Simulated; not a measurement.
# AlCd3, a composed functional: a self-consistent calculation at fixed positions

Program: an electronic-structure code (development build), plane waves with its own PAW datasets. The cell is a known structure type with other elements put in, then strained and with its atoms displaced. It was generated, and needn't be a real material.

## Input

Lengths are in Å, energies in eV and positions fractional. Keys for the starting density, mixing and convergence are left out.

```yaml
crystal:
  lattice:
    - [-0.050726, 4.884343, 0.064651]
    - [4.709448, -0.050726, -0.157217]
    - [2.481682, 2.354171, -4.796206]
  atoms:
    - { symbol: Al, position: [0.083519, 0.056846, 0.902044] }
    - { symbol: Cd, position: [0.455398, 0.503228, 0.002894] }
    - { symbol: Cd, position: [0.314687, 0.807329, 0.412277] }
    - { symbol: Cd, position: [0.751439, 0.256603, 0.509636] }
kpoints:
  mp_grid: { grid: [4, 5, 4], shift: [0.0, 0.0, 0.5] }
magnetization:
  spin_polarized: false
scf:
  occupations: { method: fermi_dirac }
  lower_state_search: "off"
hamiltonian:
  pseudopotentials: { kind: paw }
  xc:
    exchange: { pbe: { weight: 1.0, kappa: 1.067, mu: 0.1908 } }
    correlation: pbesol
basis:
  ecutwfc: 420
```

## Result

- Free energy: -25265.9983 eV per cell, -6316.4996 eV per atom (its zero depends on the PAW datasets)
- Energy extrapolated to zero smearing: -25265.9642 eV per cell
- Valence electrons: 63
- k-points at the start of the run: 40
- Spin: not polarised

Electrons near each atom are the smooth valence density's integral over a sphere (radii in Å: Al 1.40, Cd 1.40). The spheres may overlap, only waves up to 11 Å⁻¹ are summed, and the values aren't ionic charges.

| Atom | Electrons |
|---|---|
| Al 1 | 1.66 |
| Cd 2 | 18.63 |
| Cd 3 | 18.62 |
| Cd 4 | 18.61 |

Long-wave Fourier components of the smooth valence density, as its integral over the cell times exp(-iG·r), in electrons:

| h k l | d, Å | Re | Im |
|---|---|---|---|
| 0 0 1 | 4.741 | -13.0 | -7.21 |
| 1 0 0 | 4.386 | -20.9 | -3.87 |
| 0 1 1 | 4.325 | -10.2 | 1.17 |
| 1 0 1 | 4.296 | -17.8 | -4.21 |
| 0 1 0 | 4.107 | -9.85 | -1.10 |
| 1 -1 0 | 3.421 | -14.5 | 4.39 |
| 1 1 1 | 3.353 | -13.7 | 7.95 |
| 1 -1 -1 | 2.864 | 36.3 | -2.26 |
| 1 1 2 | 2.776 | 37.2 | 4.93 |
| 0 1 2 | 2.706 | -22.8 | -2.23 |
| 1 1 0 | 2.701 | 33.5 | -6.20 |
| 1 -1 1 | 2.692 | 35.3 | 9.19 |
| 1 0 -1 | 2.684 | -0.98 | -9.09 |
| 1 0 2 | 2.623 | -2.30 | -0.09 |

This state isn't known to be the ground state.
